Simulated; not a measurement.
# CsF6Bi, RPBE: a self-consistent calculation at fixed positions

Program: an electronic-structure code (development build), plane waves with its own PAW datasets. The cell is a crystal's, with a point defect. It was generated, and needn't be a real material.

## Input

Lengths are in Å, energies in eV and positions fractional. Keys for the starting density, mixing and convergence are left out.

```yaml
crystal:
  lattice:
    - [4.013444, 2.31499, 2.792008]
    - [-4.009372, 2.312165, 2.788499]
    - [-0.000411, -4.631884, 2.79417]
  atoms:
    - { symbol: Cs, position: [0.50971, 0.496571, 0.491107] }
    - { symbol: F, position: [0.705911, 0.772272, 0.105682] }
    - { symbol: Bi, position: [0.073806, 0.718949, 0.817789] }
    - { symbol: F, position: [0.808605, 0.043834, 0.695226] }
    - { symbol: F, position: [0.312041, 0.222627, 0.907629] }
    - { symbol: F, position: [0.897073, 0.30913, 0.235423] }
    - { symbol: F, position: [0.231915, 0.912786, 0.299244] }
    - { symbol: F, position: [0.026403, 0.967802, 0.962466] }
kpoints:
  mp_grid: { grid: [4, 4, 4], shift: [0.5, 0.0, 0.0] }
magnetization:
  spin_polarized: true
scf:
  occupations: { method: fermi_dirac }
hamiltonian:
  pseudopotentials: { kind: paw }
  xc: rpbe
basis:
  ecutwfc: 420
```

## Result

- Free energy: -22941.3782 eV per cell, -2867.6723 eV per atom (its zero depends on the PAW datasets)
- Energy extrapolated to zero smearing: -22941.2836 eV per cell
- Valence electrons: 66
- k-points at the start of the run: 32
- Spin: collinear
- Total spin moment of the cell: about 2.0 μB

Electrons near each atom are the smooth valence density's integral over a sphere (radii in Å: Cs 1.40, F 0.96, Bi 1.40). The spheres may overlap, only waves up to 11 Å⁻¹ are summed, and the values aren't ionic charges. The spin moments are the program's own, from other spheres that don't overlap.

| Atom | Electrons | Spin moment, μB |
|---|---|---|
| Cs 1 | 6.71 | 0.01 |
| F 2 | 6.55 | 0.27 |
| Bi 3 | 14.04 | 0.00 |
| F 4 | 6.54 | 0.38 |
| F 5 | 6.53 | 0.36 |
| F 6 | 6.48 | 0.47 |
| F 7 | 6.55 | 0.29 |
| F 8 | 7.20 | 0.17 |

Long-wave Fourier components of the smooth valence density, as the integral over the cell of the density times exp(-iG·r), in electrons:

| h k l | d, Å | Re | Im |
|---|---|---|---|
| 0 0 1 | 5.349 | 11.9 | 4.45 |
| 1 0 0 | 5.348 | 14.6 | -2.00 |
| 0 1 0 | 5.343 | 9.59 | 7.87 |
| 1 0 -1 | 4.011 | 6.61 | -8.75 |
| 1 -1 0 | 4.011 | 7.83 | -7.22 |
| 0 1 -1 | 4.009 | 10.4 | 1.41 |
| 1 0 1 | 3.588 | 12.5 | 2.82 |
| 0 1 1 | 3.586 | 4.18 | 6.16 |
| 1 1 0 | 3.584 | 9.25 | 3.73 |
| 1 -1 1 | 3.209 | 9.93 | -1.83 |
| 1 -1 -1 | 3.209 | 5.64 | -8.55 |
| 1 1 -1 | 3.207 | 14.3 | 1.58 |
| 1 1 1 | 2.792 | -27.5 | 4.59 |
| 0 0 2 | 2.675 | -7.71 | 6.17 |

This state isn't known to be the ground state.
